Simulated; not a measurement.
# Cl2N2Hf2, a composed functional: a self-consistent calculation at fixed positions

Program: an electronic-structure code (development build), plane waves with its own PAW datasets. The cell is a known structure type with other elements put in, at an estimated volume. It was generated, and needn't be a real material.

## Input

Lengths are in Å, energies in eV and positions fractional. Keys for the starting density, mixing and convergence are left out.

```yaml
crystal:
  lattice:
    - [3.95762, 0.0, 0.0]
    - [0.0, 3.423464, 0.0]
    - [0.0, 0.0, 8.310378]
  atoms:
    - { symbol: Cl, position: [0.25, 0.25, 0.3393] }
    - { symbol: Cl, position: [0.75, 0.75, 0.6607] }
    - { symbol: "N", position: [0.25, 0.25, 0.959] }
    - { symbol: "N", position: [0.75, 0.75, 0.041] }
    - { symbol: Hf, position: [0.25, 0.75, 0.1] }
    - { symbol: Hf, position: [0.75, 0.25, 0.9] }
kpoints:
  mp_grid: { grid: [5, 5, 2], shift: [0.0, 0.5, 0.0] }
magnetization:
  spin_polarized: false
scf:
  occupations: { method: fermi_dirac, width: 0.014 }
  lower_state_search: "off"
hamiltonian:
  pseudopotentials: { kind: paw }
  xc:
    exchange: { pbe: { weight: 1.0, kappa: 0.539, mu: 0.2167 } }
    correlation: lda
basis:
  ecutwfc: 420
```

## Result

- Free energy: -34557.0397 eV per cell, -5759.5066 eV per atom (its zero depends on the PAW datasets)
- Energy extrapolated to zero smearing: -34557.0397 eV per cell
- Valence electrons: 76
- k-points at the start of the run: 18
- Spin: not polarised

Electrons near each atom are the smooth valence density's integral over a sphere (radii in Å: Cl 1.28, N 1.02, Hf 1.40). The spheres may overlap, only waves up to 11 Å⁻¹ are summed, and the values aren't ionic charges.

| Atom | Electrons |
|---|---|
| Cl 1 | 6.26 |
| Cl 2 | 6.26 |
| N 3 | 5.28 |
| N 4 | 5.28 |
| Hf 5 | 24.55 |
| Hf 6 | 24.55 |

Long-wave Fourier components of the smooth valence density, as its integral over the cell times exp(-iG·r), in electrons:

| h k l | d, Å | Re | Im |
|---|---|---|---|
| 0 0 1 | 8.310 | 41.7 | 0.00 |
| 0 0 2 | 4.155 | 15.9 | 0.00 |
| 1 0 1 | 3.573 | -27.8 | 0.00 |
| 1 0 -1 | 3.573 | 27.8 | 0.00 |
| 0 1 1 | 3.165 | 16.5 | 0.00 |
| 0 1 -1 | 3.165 | -16.5 | 0.00 |
| 1 0 2 | 2.866 | -22.9 | 0.00 |
| 1 0 -2 | 2.866 | 22.9 | 0.00 |
| 0 0 3 | 2.770 | 1.01 | 0.00 |
| 0 1 2 | 2.642 | 38.6 | 0.00 |
| 0 1 -2 | 2.642 | -38.6 | 0.00 |
| 1 1 0 | 2.589 | 19.5 | 0.00 |
| 1 -1 0 | 2.589 | -19.5 | 0.00 |
| 1 1 1 | 2.472 | 21.2 | 0.00 |

This state isn't known to be the ground state.
